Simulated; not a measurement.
# Cs2Se6Re, PBE: a self-consistent calculation at fixed positions

Program: an electronic-structure code (development build), plane waves with its own PAW datasets. The cell is a known structure type with other elements put in, at an estimated volume. It was generated, and needn't be a real material.

## Input

Lengths are in Å, energies in eV and positions fractional. Keys for the starting density, mixing and convergence are left out.

```yaml
crystal:
  lattice:
    - [0.0, 5.179835, 5.179835]
    - [5.179835, 0.0, 5.179835]
    - [5.179835, 5.179835, 0.0]
  atoms:
    - { symbol: Cs, position: [0.25, 0.25, 0.25] }
    - { symbol: Cs, position: [0.75, 0.75, 0.75] }
    - { symbol: Se, position: [0.7698, 0.2302, 0.2302] }
    - { symbol: Se, position: [0.2302, 0.7698, 0.2302] }
    - { symbol: Se, position: [0.2302, 0.7698, 0.7698] }
    - { symbol: Se, position: [0.7698, 0.2302, 0.7698] }
    - { symbol: Se, position: [0.2302, 0.2302, 0.7698] }
    - { symbol: Se, position: [0.7698, 0.7698, 0.2302] }
    - { symbol: Re, position: [0.0, 0.0, 0.0] }
kpoints:
  mp_grid: { grid: [3, 3, 3], shift: [0.0, 0.0, 0.0] }
magnetization:
  spin_polarized: false
scf:
  occupations: { method: gaussian, width: 0.0249 }
  lower_state_search: "off"
hamiltonian:
  pseudopotentials: { kind: paw }
  xc: pbe
basis:
  ecutwfc: 420
```

## Result

- Free energy: -55025.0722 eV per cell, -6113.8969 eV per atom (its zero depends on the PAW datasets)
- Energy extrapolated to zero smearing: -55025.0704 eV per cell
- Valence electrons: 129
- k-points at the start of the run: 4
- Spin: not polarised

Electrons near each atom are the smooth valence density's integral over a sphere (radii in Å: Cs 1.40, Se 1.40, Re 1.40). The spheres may overlap, only waves up to 11 Å⁻¹ are summed, and the values aren't ionic charges.

| Atom | Electrons |
|---|---|
| Cs 1 | 6.71 |
| Cs 2 | 6.71 |
| Se 3 | 14.94 |
| Se 4 | 14.94 |
| Se 5 | 14.94 |
| Se 6 | 14.94 |
| Se 7 | 14.94 |
| Se 8 | 14.94 |
| Re 9 | 13.94 |

Long-wave Fourier components of the smooth valence density, as its integral over the cell times exp(-iG·r), in electrons:

| h k l | d, Å | Re | Im |
|---|---|---|---|
| 0 0 1 | 5.981 | 23.2 | 0.00 |
| 0 1 0 | 5.981 | 23.2 | 0.00 |
| 1 0 0 | 5.981 | 23.2 | 0.00 |
| 1 1 1 | 5.981 | 23.2 | 0.00 |
| 0 1 1 | 5.180 | 28.5 | 0.00 |
| 1 0 1 | 5.180 | 28.5 | 0.00 |
| 1 1 0 | 5.180 | 28.5 | 0.00 |
| 0 1 -1 | 3.663 | -4.76 | 0.00 |
| 1 0 -1 | 3.663 | -4.76 | 0.00 |
| 1 1 2 | 3.663 | -4.76 | 0.00 |
| 1 2 1 | 3.663 | -4.76 | 0.00 |
| 1 -1 0 | 3.663 | -4.76 | 0.00 |
| 2 1 1 | 3.663 | -4.76 | 0.00 |
| 0 1 2 | 3.124 | 5.87 | 0.00 |

This state isn't known to be the ground state.
